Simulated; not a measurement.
# BPd3Nd, PBE: a self-consistent calculation at fixed positions

Program: an electronic-structure code (development build), plane waves with its own PAW datasets. The cell is strained, with displaced atoms. It was generated, and needn't be a real material.

## Input

Lengths are in Å, energies in eV and positions fractional. Keys for the starting density, mixing and convergence are left out.

```yaml
crystal:
  lattice:
    - [4.245486, 0.063769, 0.178413]
    - [0.063769, 4.170222, -0.002408]
    - [0.178413, -0.002408, 4.208427]
  atoms:
    - { symbol: B, position: [0.507028, 0.496721, 0.474432] }
    - { symbol: Pd, position: [0.9928, 0.532943, 0.5151], spin: 1.0 }
    - { symbol: Pd, position: [0.524471, 0.947876, 0.479153], spin: -1.0 }
    - { symbol: Pd, position: [0.483378, 0.500572, 0.023559], spin: 1.0 }
    - { symbol: Nd, position: [0.980981, 0.979599, 0.983271], spin: -3.0 }
kpoints:
  mp_grid: { grid: [4, 4, 4], shift: [0.0, 0.0, 0.0] }
magnetization:
  spin_polarized: true
scf:
  occupations: { method: cold, width: 0.0952 }
hamiltonian:
  pseudopotentials: { kind: paw }
  xc: pbe
basis:
  ecutwfc: 420
```

## Result

- Free energy: -28406.5906 eV per cell, -5681.3181 eV per atom (its zero depends on the PAW datasets)
- Energy extrapolated to zero smearing: -28406.5915 eV per cell
- Valence electrons: 71
- k-points at the start of the run: 36
- Spin: collinear
- Total spin moment of the cell: about -3.2 μB

Electrons near each atom are the smooth valence density's integral over a sphere (radii in Å: B 1.15, Pd 1.40, Nd 1.40). The spheres may overlap, only waves up to 11 Å⁻¹ are summed, and the values aren't ionic charges. The spin moments are the program's own, from other spheres that don't overlap.

| Atom | Electrons | Spin moment, μB |
|---|---|---|
| B 1 | 3.55 | 0.01 |
| Pd 2 | 17.66 | 0.02 |
| Pd 3 | 17.78 | 0.01 |
| Pd 4 | 17.70 | 0.01 |
| Nd 5 | 11.73 | -3.08 |

Long-wave Fourier components of the smooth valence density, as its integral over the cell times exp(-iG·r), in electrons:

| h k l | d, Å | Re | Im |
|---|---|---|---|
| 1 0 0 | 4.233 | -6.91 | 2.55 |
| 0 0 1 | 4.197 | -7.07 | -1.99 |
| 0 1 0 | 4.169 | -7.60 | 8.71 |
| 1 0 1 | 3.115 | -3.84 | 2.58 |
| 1 1 0 | 3.016 | -3.66 | 2.63 |
| 0 1 -1 | 2.962 | -3.48 | -5.29 |
| 0 1 1 | 2.953 | -3.14 | -5.04 |
| 1 -1 0 | 2.926 | -2.15 | 3.54 |
| 1 0 -1 | 2.862 | -3.80 | -7.74 |
| 1 1 1 | 2.519 | 32.7 | 1.62 |
| 1 -1 1 | 2.471 | 32.3 | -1.87 |
| 1 1 -1 | 2.385 | 31.4 | 2.96 |
| 1 -1 -1 | 2.335 | 28.4 | -0.13 |
| 2 0 0 | 2.116 | 27.6 | 0.76 |

This state isn't known to be the ground state. An open f shell has many self-consistent states, and a run often ends in a higher one.
